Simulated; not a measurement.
# GaMn3CSn2Pb2Co4, a composed functional: a self-consistent calculation at fixed positions

Program: an electronic-structure code (development build), plane waves with its own PAW datasets. The cell is a stack of two films. It was generated, and needn't be a real material.

## Input

Lengths are in Å, energies in eV and positions fractional. Keys for the starting density, mixing and convergence are left out.

```yaml
crystal:
  lattice:
    - [4.359553, 0.008984, -0.071462]
    - [0.008984, 4.236681, 0.087295]
    - [-0.199416, 0.243595, 12.036234]
  atoms:
    - { symbol: Ga, position: [0.731159, 0.292272, 0.068147] }
    - { symbol: Mn, position: [0.280322, 0.327188, 0.214632] }
    - { symbol: Mn, position: [0.304869, 0.812258, 0.066077] }
    - { symbol: Mn, position: [0.769015, 0.781191, 0.19392] }
    - { symbol: C, position: [0.227257, 0.81833, 0.196118] }
    - { symbol: Sn, position: [0.992391, 0.888081, 0.549059] }
    - { symbol: Sn, position: [0.481854, 0.406959, 0.891804] }
    - { symbol: Pb, position: [0.452978, 0.415928, 0.551635] }
    - { symbol: Pb, position: [0.017975, 0.903957, 0.894558] }
    - { symbol: Co, position: [0.497478, 0.920079, 0.389484] }
    - { symbol: Co, position: [0.005014, 0.417856, 0.697678] }
    - { symbol: Co, position: [0.969216, 0.408518, 0.38862] }
    - { symbol: Co, position: [0.516686, 0.918748, 0.718783] }
kpoints:
  mp_grid: { grid: [4, 4, 2], shift: [0.0, 0.5, 0.0] }
magnetization:
  spin_polarized: false
scf:
  occupations: { method: methfessel_paxton, width: 0.0229 }
  lower_state_search: "off"
hamiltonian:
  pseudopotentials: { kind: paw }
  xc: { exchange: r2scan, correlation: pbesol }
basis:
  ecutwfc: 500
```

## Result

- Free energy: -72265.5984 eV per cell, -5558.8922 eV per atom (its zero depends on the PAW datasets)
- Energy extrapolated to zero smearing: -72265.5984 eV per cell
- Valence electrons: 186
- k-points at the start of the run: 16
- Spin: not polarised

Electrons near each atom are the smooth valence density's integral over a sphere (radii in Å: Ga 1.40, Mn 1.40, C 1.06, Sn 1.40, Pb 1.40, Co 1.39). The spheres may overlap, only waves up to 11 Å⁻¹ are summed, and the values aren't ionic charges.

| Atom | Electrons |
|---|---|
| Ga 1 | 12.24 |
| Mn 2 | 14.41 |
| Mn 3 | 15.45 |
| Mn 4 | 14.53 |
| C 5 | 4.18 |
| Sn 6 | 12.28 |
| Sn 7 | 12.39 |
| Pb 8 | 12.16 |
| Pb 9 | 12.24 |
| Co 10 | 16.25 |
| Co 11 | 16.38 |
| Co 12 | 16.25 |
| Co 13 | 16.27 |

Long-wave Fourier components of the smooth valence density, as its integral over the cell times exp(-iG·r), in electrons:

| h k l | d, Å | Re | Im |
|---|---|---|---|
| 0 0 1 | 12.024 | -4.22 | -7.07 |
| 0 0 2 | 6.012 | -5.51 | -11.3 |
| 1 0 0 | 4.358 | -5.64 | -5.08 |
| 0 1 0 | 4.234 | -0.74 | 5.75 |
| 1 0 -1 | 4.141 | -6.81 | -4.15 |
| 1 0 1 | 4.054 | -8.07 | -0.07 |
| 0 1 1 | 4.046 | 5.63 | 4.54 |
| 0 0 3 | 4.008 | 0.52 | -15.4 |
| 0 1 -1 | 3.943 | 0.57 | 2.80 |
| 1 0 -2 | 3.585 | 0.95 | 0.75 |
| 0 1 2 | 3.530 | 7.35 | 2.13 |
| 1 0 2 | 3.474 | -1.23 | -0.70 |
| 0 1 -2 | 3.397 | -3.33 | -1.77 |
| 1 1 0 | 3.045 | -17.8 | -5.11 |

This state isn't known to be the ground state.
